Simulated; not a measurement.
# As2LaNi2, BLYP: a self-consistent calculation at fixed positions

Program: an electronic-structure code (development build), plane waves with its own PAW datasets. The cell is a known structure type with other elements put in, then strained and with its atoms displaced. It was generated, and needn't be a real material.

## Input

Lengths are in Å, energies in eV and positions fractional. Keys for the starting density, mixing and convergence are left out.

```yaml
crystal:
  lattice:
    - [-0.021295, 4.012338, 0.017148]
    - [4.055692, -0.021295, 0.005061]
    - [2.011116, 1.974912, -4.912093]
  atoms:
    - { symbol: As, position: [0.385256, 0.362629, 0.252754] }
    - { symbol: As, position: [0.626655, 0.608634, 0.750579] }
    - { symbol: La, position: [0.969953, 0.016199, 0.000435] }
    - { symbol: Ni, position: [0.742792, 0.252021, 0.497557] }
    - { symbol: Ni, position: [0.236574, 0.733152, 0.518847] }
kpoints:
  mp_grid: { grid: [5, 5, 4], shift: [0.5, 0.5, 0.5] }
magnetization:
  spin_polarized: false
scf:
  occupations: { method: fermi_dirac, width: 0.0426 }
  lower_state_search: "off"
hamiltonian:
  pseudopotentials: { kind: paw }
  xc: blyp
basis:
  ecutwfc: 420
```

## Result

- Free energy: -27701.7555 eV per cell, -5540.3511 eV per atom (its zero depends on the PAW datasets)
- Energy extrapolated to zero smearing: -27701.7518 eV per cell
- Valence electrons: 77
- k-points at the start of the run: 50
- Spin: not polarised

Electrons near each atom are the smooth valence density's integral over a sphere (radii in Å: As 1.40, La 1.40, Ni 1.38). The spheres may overlap, only waves up to 11 Å⁻¹ are summed, and the values aren't ionic charges.

| Atom | Electrons |
|---|---|
| As 1 | 14.53 |
| As 2 | 14.58 |
| La 3 | 8.38 |
| Ni 4 | 17.96 |
| Ni 5 | 17.95 |

Long-wave Fourier components of the smooth valence density, as its integral over the cell times exp(-iG·r), in electrons:

| h k l | d, Å | Re | Im |
|---|---|---|---|
| 0 0 1 | 4.923 | -25.0 | 1.64 |
| 0 1 0 | 3.753 | -12.5 | -2.15 |
| 0 1 1 | 3.747 | -10.5 | -1.86 |
| 1 0 0 | 3.727 | -10.5 | 1.72 |
| 1 0 1 | 3.704 | -8.68 | 1.81 |
| 1 -1 0 | 2.867 | -3.84 | -1.93 |
| 1 1 1 | 2.837 | -3.61 | -0.47 |
| 0 1 -1 | 2.554 | 18.6 | 1.29 |
| 1 0 -1 | 2.551 | 13.1 | -0.03 |
| 0 1 2 | 2.548 | 17.7 | 0.48 |
| 1 0 2 | 2.530 | 13.0 | -0.13 |
| 1 -1 -1 | 2.482 | 27.3 | 2.49 |
| 1 -1 1 | 2.473 | 26.7 | 0.00 |
| 1 1 0 | 2.466 | 27.7 | 3.00 |

This state isn't known to be the ground state.
